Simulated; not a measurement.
# Sn4Sb4, r2SCAN: a self-consistent calculation at fixed positions

Program: an electronic-structure code (development build), plane waves with its own PAW datasets. The cell is strained, with displaced atoms. It was generated, and needn't be a real material.

## Input

Lengths are in Å, energies in eV and positions fractional. Keys for the starting density, mixing and convergence are left out.

```yaml
crystal:
  lattice:
    - [3.527617, -0.02114, -3.496879]
    - [-0.018023, 7.22314, 0.024256]
    - [3.485029, 0.003117, 3.454291]
  atoms:
    - { symbol: Sn, position: [0.95429, 0.288727, 0.544585] }
    - { symbol: Sn, position: [0.0131, 0.798178, 0.519376] }
    - { symbol: Sn, position: [0.514301, 0.251963, 0.967476] }
    - { symbol: Sn, position: [0.424255, 0.719572, 0.062373] }
    - { symbol: Sb, position: [0.958346, 0.96207, 0.992138] }
    - { symbol: Sb, position: [0.0263, 0.551151, 0.072607] }
    - { symbol: Sb, position: [0.51265, 0.991254, 0.529909] }
    - { symbol: Sb, position: [0.473518, 0.513264, 0.540683] }
kpoints:
  mp_grid: { grid: [4, 3, 4], shift: [0.5, 0.5, 0.0] }
magnetization:
  spin_polarized: false
scf:
  occupations: { method: fermi_dirac }
  lower_state_search: "off"
hamiltonian:
  pseudopotentials: { kind: paw }
  xc: r2scan
basis:
  ecutwfc: 500
```

## Result

- Free energy: -50143.2352 eV per cell, -6267.9044 eV per atom (its zero depends on the PAW datasets)
- Energy extrapolated to zero smearing: -50143.1605 eV per cell
- Valence electrons: 116
- k-points at the start of the run: 24
- Spin: not polarised

Electrons near each atom are the smooth valence density's integral over a sphere (radii in Å: Sn 1.40, Sb 1.40). The spheres may overlap, only waves up to 11 Å⁻¹ are summed, and the values aren't ionic charges.

| Atom | Electrons |
|---|---|
| Sn 1 | 12.28 |
| Sn 2 | 12.54 |
| Sn 3 | 12.29 |
| Sn 4 | 12.68 |
| Sb 5 | 13.28 |
| Sb 6 | 13.47 |
| Sb 7 | 13.22 |
| Sb 8 | 13.27 |

Long-wave Fourier components of the smooth valence density, as the integral over the cell of the density times exp(-iG·r), in electrons:

| h k l | d, Å | Re | Im |
|---|---|---|---|
| 0 1 0 | 7.223 | -1.48 | 8.84 |
| 1 0 0 | 4.967 | 0.40 | -1.77 |
| 0 0 1 | 4.907 | -1.17 | 2.98 |
| 1 -1 0 | 4.109 | -6.65 | 1.22 |
| 1 1 0 | 4.077 | 11.4 | 12.9 |
| 0 1 1 | 4.061 | 6.98 | 8.10 |
| 0 1 -1 | 4.056 | -9.83 | -1.42 |
| 0 2 0 | 3.611 | 3.21 | 4.44 |
| 1 0 1 | 3.506 | 0.68 | -6.32 |
| 1 0 -1 | 3.475 | 6.64 | 0.48 |
| 1 -1 1 | 3.160 | 3.15 | 0.81 |
| 1 1 1 | 3.148 | 1.68 | 13.0 |
| 1 -1 -1 | 3.140 | -1.56 | -8.87 |
| 1 1 -1 | 3.123 | 4.48 | 6.41 |

This state isn't known to be the ground state.
